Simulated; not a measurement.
# Ge8Li8, r2SCAN: a self-consistent calculation at fixed positions

Program: an electronic-structure code (development build), plane waves with its own PAW datasets. The cell is a slab in vacuum. It was generated, and needn't be a real material.

## Input

Lengths are in Å, energies in eV and positions fractional. Keys for the starting density, mixing and convergence are left out.

```yaml
crystal:
  lattice:
    - [7.459745, 0.0, 0.0]
    - [-2.231461, 5.3376, 0.0]
    - [0.0, 0.0, 23.74355731]
  atoms:
    - { symbol: Ge, position: [0.063115, 0.884074, 0.5719561] }
    - { symbol: Ge, position: [0.163445, 0.214519, 0.35799185] }
    - { symbol: Ge, position: [0.441251, 0.655552, 0.64200815] }
    - { symbol: Ge, position: [0.320389, 0.370856, 0.56021631] }
    - { symbol: Ge, position: [0.951684, 0.678672, 0.46926975] }
    - { symbol: Ge, position: [0.801329, 0.893586, 0.40471815] }
    - { symbol: Ge, position: [0.571882, 0.981997, 0.43186965] }
    - { symbol: Ge, position: [0.666211, 0.250566, 0.51438275] }
    - { symbol: Li, position: [0.004052, 0.319215, 0.58510877] }
    - { symbol: Li, position: [0.176609, 0.664821, 0.39509625] }
    - { symbol: Li, position: [0.564234, 0.198876, 0.61205138] }
    - { symbol: Li, position: [0.295534, 0.76707, 0.51967572] }
    - { symbol: Li, position: [0.07752, 0.275275, 0.46789287] }
    - { symbol: Li, position: [0.772153, 0.310849, 0.37103442] }
    - { symbol: Li, position: [0.396892, 0.371062, 0.43746044] }
    - { symbol: Li, position: [0.707267, 0.794017, 0.54583285] }
kpoints:
  mp_grid: { grid: [3, 4, 1], shift: [0.0, 0.5, 0.0] }
magnetization:
  spin_polarized: false
scf:
  occupations: { method: fermi_dirac }
  lower_state_search: "off"
hamiltonian:
  pseudopotentials: { kind: paw }
  xc: r2scan
efield:
  axis: 3
  dipole_correction: true
  amplitude: 0.01
basis:
  ecutwfc: 500
```

## Result

- Free energy: -36061.3482 eV per cell, -2253.8343 eV per atom (its zero depends on the PAW datasets)
- Energy extrapolated to zero smearing: -36061.2257 eV per cell
- Valence electrons: 136
- k-points at the start of the run: 6
- Spin: not polarised

Electrons near each atom are the smooth valence density's integral over a sphere (radii in Å: Ge 1.40, Li 1.40). The spheres may overlap, only waves up to 11 Å⁻¹ are summed, and the values aren't ionic charges.

| Atom | Electrons |
|---|---|
| Ge 1 | 12.72 |
| Ge 2 | 12.62 |
| Ge 3 | 12.60 |
| Ge 4 | 12.95 |
| Ge 5 | 12.89 |
| Ge 6 | 13.21 |
| Ge 7 | 13.33 |
| Ge 8 | 12.87 |
| Li 9 | 2.64 |
| Li 10 | 2.63 |
| Li 11 | 2.58 |
| Li 12 | 2.82 |
| Li 13 | 2.69 |
| Li 14 | 2.56 |
| Li 15 | 2.61 |
| Li 16 | 2.60 |

Long-wave Fourier components of the smooth valence density, as its integral over the cell times exp(-iG·r), in electrons:

| h k l | d, Å | Re | Im |
|---|---|---|---|
| 0 0 1 | 23.744 | -115 | -4.87 |
| 0 0 2 | 11.872 | 64.6 | 6.78 |
| 0 0 3 | 7.915 | -12.4 | -4.56 |
| 1 0 0 | 6.883 | -0.07 | -1.34 |
| 1 0 1 | 6.610 | 7.72 | -15.6 |
| 1 0 -1 | 6.610 | -10.1 | 10.2 |
| 1 0 2 | 5.954 | -13.6 | 25.8 |
| 1 0 -2 | 5.954 | 21.0 | -3.57 |
| 0 0 4 | 5.936 | -18.6 | -0.58 |
| 0 1 0 | 5.338 | 9.69 | 1.40 |
| 1 -1 0 | 5.329 | 14.6 | 7.29 |
| 0 1 1 | 5.208 | -18.0 | -15.0 |
| 0 1 -1 | 5.208 | 0.62 | 12.3 |
| 1 -1 1 | 5.200 | -6.84 | -2.39 |

This state isn't known to be the ground state.
